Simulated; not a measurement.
# Sm3GaBi2Ag2Se2, r2SCAN: a self-consistent calculation at fixed positions

Program: an electronic-structure code (development build), plane waves with its own PAW datasets. The cell is a stack of two films. It was generated, and needn't be a real material.

## Input

Lengths are in Å, energies in eV and positions fractional. Keys for the starting density, mixing and convergence are left out.

```yaml
crystal:
  lattice:
    - [5.270898, 0.001383, 0.04255]
    - [0.001378, 4.935751, -0.048723]
    - [0.108178, -0.124355, 12.578774]
  atoms:
    - { symbol: Sm, position: [0.539969, 0.025075, 0.35347] }
    - { symbol: Sm, position: [0.475216, 0.482876, 0.153767] }
    - { symbol: Sm, position: [0.028171, 0.525299, 0.390395] }
    - { symbol: Ga, position: [0.985613, 0.974829, 0.134903] }
    - { symbol: Bi, position: [0.152973, 0.087188, 0.895402] }
    - { symbol: Bi, position: [0.645009, 0.612724, 0.797276] }
    - { symbol: Ag, position: [0.16962, 0.607709, 0.60329] }
    - { symbol: Ag, position: [0.658572, 0.022366, 0.641049] }
    - { symbol: Se, position: [0.164108, 0.619539, 0.801] }
    - { symbol: Se, position: [0.670895, 0.05745, 0.8997] }
kpoints:
  mp_grid: { grid: [4, 4, 2], shift: [0.0, 0.5, 0.5] }
magnetization:
  spin_polarized: false
scf:
  occupations: { method: fermi_dirac }
  lower_state_search: standard
hamiltonian:
  pseudopotentials: { kind: paw }
  xc: r2scan
basis:
  ecutwfc: 500
```

## Result

- Free energy: -79531.0538 eV per cell, -7953.1054 eV per atom (its zero depends on the PAW datasets)
- Energy extrapolated to zero smearing: -79530.8023 eV per cell
- Valence electrons: 161
- k-points at the start of the run: 16
- Spin: not polarised

Electrons near each atom are the smooth valence density's integral over a sphere (radii in Å: Sm 1.40, Ga 1.40, Bi 1.40, Ag 1.40, Se 1.40). The spheres may overlap, only waves up to 11 Å⁻¹ are summed, and the values aren't ionic charges.

| Atom | Electrons |
|---|---|
| Sm 1 | 13.66 |
| Sm 2 | 13.61 |
| Sm 3 | 13.66 |
| Ga 4 | 11.68 |
| Bi 5 | 12.96 |
| Bi 6 | 12.99 |
| Ag 7 | 18.03 |
| Ag 8 | 17.92 |
| Se 9 | 15.39 |
| Se 10 | 15.28 |

Long-wave Fourier components of the smooth valence density, as its integral over the cell times exp(-iG·r), in electrons:

| h k l | d, Å | Re | Im |
|---|---|---|---|
| 0 0 1 | 12.576 | 2.59 | 28.0 |
| 0 0 2 | 6.288 | -20.5 | 10.1 |
| 1 0 0 | 5.270 | -1.83 | -0.66 |
| 0 1 0 | 4.935 | 6.26 | 14.3 |
| 1 0 1 | 4.890 | -2.70 | 4.74 |
| 1 0 -1 | 4.832 | -1.45 | 2.01 |
| 0 1 -1 | 4.625 | 28.1 | -10.0 |
| 0 1 1 | 4.563 | 1.00 | -9.58 |
| 0 0 3 | 4.192 | -11.6 | 6.88 |
| 1 0 2 | 4.073 | 8.51 | -2.04 |
| 1 0 -2 | 4.006 | 12.7 | -4.59 |
| 0 1 -2 | 3.920 | 3.12 | -16.9 |
| 0 1 2 | 3.845 | 18.7 | -5.02 |
| 1 1 0 | 3.604 | -1.88 | 44.3 |

This state isn't known to be the ground state.
